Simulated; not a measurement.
# Se4SnCdCu2, PBE with spin-orbit coupling: a self-consistent calculation at fixed positions

Program: an electronic-structure code (development build), plane waves with its own PAW datasets. The cell is strained, with displaced atoms. It was generated, and needn't be a real material.

## Input

Lengths are in Å, energies in eV and positions fractional. Keys for the starting density, mixing and convergence are left out.

```yaml
crystal:
  lattice:
    - [-0.115019, 5.77984, 0.290256]
    - [6.082167, -0.115019, 0.028011]
    - [2.956196, 2.548709, -5.492921]
  atoms:
    - { symbol: Se, position: [0.405067, 0.402203, 0.711902] }
    - { symbol: Se, position: [0.589363, 0.13598, 0.265178] }
    - { symbol: Se, position: [0.899598, 0.887748, 0.69896] }
    - { symbol: Se, position: [0.117569, 0.591103, 0.267905] }
    - { symbol: Sn, position: [0.538258, 0.512276, 0.001101] }
    - { symbol: Cd, position: [0.01445, 0.024568, 0.962809] }
    - { symbol: Cu, position: [0.779312, 0.296223, 0.457678], spin: 1, spin_axis: [0.4387, 0.37823, -0.81516] }
    - { symbol: Cu, position: [0.232321, 0.781281, 0.496968], spin: 1, spin_axis: [0.4387, 0.37823, -0.81516] }
kpoints:
  mp_grid: { grid: [4, 4, 3], shift: [0.0, 0.5, 0.5] }
magnetization:
  noncollinear: true
  spin_orbit: true
scf:
  occupations: { method: fermi_dirac }
hamiltonian:
  pseudopotentials: { kind: paw_fr }
  xc: pbe
basis:
  ecutwfc: 420
```

## Result

- Free energy: -49413.4227 eV per cell, -6176.6778 eV per atom (its zero depends on the PAW datasets)
- Energy extrapolated to zero smearing: -49413.4161 eV per cell
- Valence electrons: 136
- k-points at the start of the run: 48
- Spin: spinor wavefunctions, with every site's spin moment under 0.01 μB

Electrons near each atom are the smooth valence density's integral over a sphere (radii in Å: Se 1.40, Sn 1.40, Cd 1.40, Cu 1.40). The spheres may overlap, only waves up to 11 Å⁻¹ are summed, and the values aren't ionic charges.

| Atom | Electrons |
|---|---|
| Se 1 | 15.04 |
| Se 2 | 15.21 |
| Se 3 | 15.18 |
| Se 4 | 15.12 |
| Sn 5 | 12.38 |
| Cd 6 | 18.69 |
| Cu 7 | 18.66 |
| Cu 8 | 18.57 |

Long-wave Fourier components of the smooth valence density, as its integral over the cell times exp(-iG·r), in electrons:

| h k l | d, Å | Re | Im |
|---|---|---|---|
| 0 0 1 | 5.630 | -16.4 | -1.90 |
| 0 1 0 | 5.377 | 0.82 | -3.38 |
| 1 0 0 | 5.347 | 9.53 | -0.69 |
| 0 1 1 | 5.321 | -0.60 | 3.33 |
| 1 0 1 | 4.928 | 2.36 | 5.53 |
| 1 -1 0 | 4.264 | -5.29 | -10.2 |
| 1 1 1 | 4.099 | -6.93 | 4.19 |
| 1 -1 -1 | 3.512 | 50.0 | -47.5 |
| 1 1 0 | 3.447 | 53.8 | 31.0 |
| 1 0 -1 | 3.299 | -1.90 | -2.22 |
| 1 -1 1 | 3.297 | 46.2 | 57.9 |
| 0 1 -1 | 3.212 | 12.2 | -8.54 |
| 1 1 2 | 3.195 | 57.4 | -43.8 |
| 0 1 2 | 3.176 | 15.6 | 6.04 |

This state isn't known to be the ground state.
